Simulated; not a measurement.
# Ru2AlNb, PBE with spin-orbit coupling: a self-consistent calculation at fixed positions

Program: an electronic-structure code (development build), plane waves with its own PAW datasets. The cell matches entry 1523383 of the Crystallography Open Database, at 0.992 times its volume per atom.

## Input

Lengths are in Å, energies in eV and positions fractional. Keys for the starting density, mixing and convergence are left out.

```yaml
crystal:
  lattice:
    - [0.0, 3.05908494, 3.05908494]
    - [3.05908494, 0.0, 3.05908494]
    - [3.05908494, 3.05908494, 0.0]
  atoms:
    - { symbol: Ru, position: [0.25, 0.25, 0.25], spin: 2, spin_axis: [0.70711, 0.70711, 0.0] }
    - { symbol: Ru, position: [0.75, 0.75, 0.75], spin: 2, spin_axis: [0.70711, 0.70711, 0.0] }
    - { symbol: Al, position: [0.0, 0.0, 0.0] }
    - { symbol: Nb, position: [0.5, 0.5, 0.5], spin: 1, spin_axis: [0.70711, 0.70711, 0.0] }
kpoints:
  mp_grid: { grid: [5, 5, 5], shift: [0.0, 0.0, 0.0] }
magnetization:
  noncollinear: true
  spin_orbit: true
scf:
  occupations: { method: gaussian, width: 0.2445 }
hamiltonian:
  pseudopotentials: { kind: paw_fr }
  xc: pbe
basis:
  ecutwfc: 420
```

## Result

- Free energy: -16853.8523 eV per cell, -4213.4631 eV per atom (its zero depends on the PAW datasets)
- Energy extrapolated to zero smearing: -16853.8471 eV per cell
- Valence electrons: 48
- k-points at the start of the run: 27
- Spin: spinor wavefunctions, with every site's spin moment under 0.01 μB

Electrons near each atom are the smooth valence density's integral over a sphere (radii in Å: Ru 1.40, Al 1.40, Nb 1.40). The spheres may overlap, only waves up to 11 Å⁻¹ are summed, and the values aren't ionic charges.

| Atom | Electrons |
|---|---|
| Ru 1 | 15.44 |
| Ru 2 | 15.44 |
| Al 3 | 2.58 |
| Nb 4 | 11.63 |

Long-wave Fourier components of the smooth valence density, as its integral over the cell times exp(-iG·r), in electrons:

| h k l | d, Å | Re | Im |
|---|---|---|---|
| 0 0 1 | 3.532 | -7.02 | 0.00 |
| 0 1 0 | 3.532 | -7.02 | 0.00 |
| 1 0 0 | 3.532 | -7.02 | 0.00 |
| 1 1 1 | 3.532 | -7.02 | 0.00 |
| 0 1 1 | 3.059 | -12.2 | 0.00 |
| 1 0 1 | 3.059 | -12.2 | 0.00 |
| 1 1 0 | 3.059 | -12.2 | 0.00 |
| 1 2 1 | 2.163 | 17.2 | 0.00 |
| 2 1 1 | 2.163 | 17.2 | 0.00 |
| 0 1 -1 | 2.163 | 17.2 | 0.00 |
| 1 0 -1 | 2.163 | 17.2 | 0.00 |
| 1 1 2 | 2.163 | 17.2 | 0.00 |
| 1 -1 0 | 2.163 | 17.2 | 0.00 |
| 0 1 2 | 1.845 | -3.27 | 0.00 |

This state isn't known to be the ground state.
